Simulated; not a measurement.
# Bi4I4S4, r2SCAN: a self-consistent calculation at fixed positions

Program: an electronic-structure code (development build), plane waves with its own PAW datasets. The cell is strained, with displaced atoms. It was generated, and needn't be a real material.

## Input

Lengths are in Å, energies in eV and positions fractional. Keys for the starting density, mixing and convergence are left out.

```yaml
crystal:
  lattice:
    - [8.617065, 0.04642, -0.033949]
    - [0.055694, 10.459643, -0.034344]
    - [-0.016614, -0.014008, 4.227998]
  atoms:
    - { symbol: Bi, position: [0.082716, 0.111592, 0.256299] }
    - { symbol: Bi, position: [0.856289, 0.852406, 0.704994] }
    - { symbol: Bi, position: [0.630267, 0.354378, 0.255811] }
    - { symbol: Bi, position: [0.376029, 0.63168, 0.684343] }
    - { symbol: I, position: [0.468621, 0.852236, 0.242789] }
    - { symbol: I, position: [0.485858, 0.178045, 0.808705] }
    - { symbol: I, position: [0.970999, 0.651718, 0.237579] }
    - { symbol: I, position: [0.00078, 0.31638, 0.783233] }
    - { symbol: S, position: [0.824713, 0.032888, 0.231284] }
    - { symbol: S, position: [0.216914, 0.001278, 0.802516] }
    - { symbol: S, position: [0.361661, 0.466485, 0.280284] }
    - { symbol: S, position: [0.693838, 0.556979, 0.667272] }
kpoints:
  mp_grid: { grid: [2, 2, 4], shift: [0.5, 0.5, 0.5] }
magnetization:
  spin_polarized: false
scf:
  occupations: { method: fermi_dirac }
  lower_state_search: "off"
hamiltonian:
  pseudopotentials: { kind: paw }
  xc: r2scan
basis:
  ecutwfc: 500
```

## Result

- Free energy: -83381.7914 eV per cell, -6948.4826 eV per atom (its zero depends on the PAW datasets)
- Energy extrapolated to zero smearing: -83381.7826 eV per cell
- Valence electrons: 152
- k-points at the start of the run: 8
- Spin: not polarised

Electrons near each atom are the smooth valence density's integral over a sphere (radii in Å: Bi 1.40, I 1.40, S 1.32). The spheres may overlap, only waves up to 11 Å⁻¹ are summed, and the values aren't ionic charges.

| Atom | Electrons |
|---|---|
| Bi 1 | 12.85 |
| Bi 2 | 12.52 |
| Bi 3 | 12.61 |
| Bi 4 | 12.66 |
| I 5 | 15.07 |
| I 6 | 15.09 |
| I 7 | 15.06 |
| I 8 | 15.12 |
| S 9 | 5.36 |
| S 10 | 5.25 |
| S 11 | 5.36 |
| S 12 | 5.14 |

Long-wave Fourier components of the smooth valence density, as the integral over the cell of the density times exp(-iG·r), in electrons:

| h k l | d, Å | Re | Im |
|---|---|---|---|
| 0 1 0 | 10.459 | 2.26 | -2.25 |
| 1 0 0 | 8.617 | -0.43 | 3.00 |
| 1 1 0 | 6.685 | 1.86 | -4.83 |
| 1 -1 0 | 6.616 | 3.59 | -2.49 |
| 0 2 0 | 5.229 | -15.5 | -4.11 |
| 1 2 0 | 4.492 | -19.2 | -12.2 |
| 1 -2 0 | 4.450 | 18.9 | 3.22 |
| 2 0 0 | 4.308 | 42.0 | 15.6 |
| 0 0 1 | 4.228 | 0.06 | -2.97 |
| 2 1 0 | 3.999 | -30.9 | -8.66 |
| 2 -1 0 | 3.969 | 32.6 | 8.42 |
| 0 1 -1 | 3.929 | -4.51 | -8.57 |
| 0 1 1 | 3.911 | 15.8 | -11.8 |
| 1 0 -1 | 3.807 | -1.87 | -0.27 |

This state isn't known to be the ground state.
